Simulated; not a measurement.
# Cd2Ca2Sn2, PBE: a self-consistent calculation at fixed positions

Program: an electronic-structure code (development build), plane waves with its own PAW datasets. The cell is a known structure type with other elements put in, then strained and with its atoms displaced. It was generated, and needn't be a real material.

## Input

Lengths are in Å, energies in eV and positions fractional. Keys for the starting density, mixing and convergence are left out.

```yaml
crystal:
  lattice:
    - [4.841605, -0.010813, 0.010906]
    - [-2.430167, 4.249487, 0.013981]
    - [0.016366, 0.033675, 7.292914]
  atoms:
    - { symbol: Cd, position: [0.299507, 0.682145, 0.290139] }
    - { symbol: Cd, position: [0.646423, 0.337708, 0.764822] }
    - { symbol: Ca, position: [0.02308, 0.985834, 0.049317] }
    - { symbol: Ca, position: [0.005668, 0.093826, 0.492768] }
    - { symbol: Sn, position: [0.353679, 0.696009, 0.741242] }
    - { symbol: Sn, position: [0.660608, 0.28565, 0.24054] }
kpoints:
  mp_grid: { grid: [4, 4, 3], shift: [0.5, 0.0, 0.0] }
magnetization:
  spin_polarized: false
scf:
  occupations: { method: fermi_dirac, width: 0.0183 }
  lower_state_search: "off"
hamiltonian:
  pseudopotentials: { kind: paw }
  xc: pbe
basis:
  ecutwfc: 420
```

## Result

- Free energy: -32192.6133 eV per cell, -5365.4356 eV per atom (its zero depends on the PAW datasets)
- Energy extrapolated to zero smearing: -32192.6125 eV per cell
- Valence electrons: 88
- k-points at the start of the run: 24
- Spin: not polarised

Electrons near each atom are the smooth valence density's integral over a sphere (radii in Å: Cd 1.40, Ca 1.40, Sn 1.40). The spheres may overlap, only waves up to 11 Å⁻¹ are summed, and the values aren't ionic charges.

| Atom | Electrons |
|---|---|
| Cd 1 | 18.92 |
| Cd 2 | 18.82 |
| Ca 3 | 8.49 |
| Ca 4 | 8.55 |
| Sn 5 | 12.34 |
| Sn 6 | 12.47 |

Long-wave Fourier components of the smooth valence density, as the integral over the cell of the density times exp(-iG·r), in electrons:

| h k l | d, Å | Re | Im |
|---|---|---|---|
| 0 0 1 | 7.293 | -3.25 | -2.55 |
| 0 1 0 | 4.244 | -7.99 | -2.76 |
| 1 -1 0 | 4.214 | -17.9 | -0.75 |
| 1 0 0 | 4.197 | -12.5 | -3.24 |
| 0 1 1 | 3.683 | 9.49 | -6.66 |
| 0 1 -1 | 3.653 | -6.19 | 3.59 |
| 1 0 1 | 3.651 | -10.6 | -2.62 |
| 1 -1 -1 | 3.649 | -6.20 | -14.3 |
| 1 -1 1 | 3.647 | 11.5 | -4.88 |
| 0 0 2 | 3.646 | -35.1 | 4.71 |
| 1 0 -1 | 3.625 | 10.5 | 12.5 |
| 0 1 2 | 2.778 | 20.7 | -7.65 |
| 1 0 2 | 2.764 | 32.5 | -5.35 |
| 1 -1 -2 | 2.758 | 33.4 | 11.8 |

This state isn't known to be the ground state.
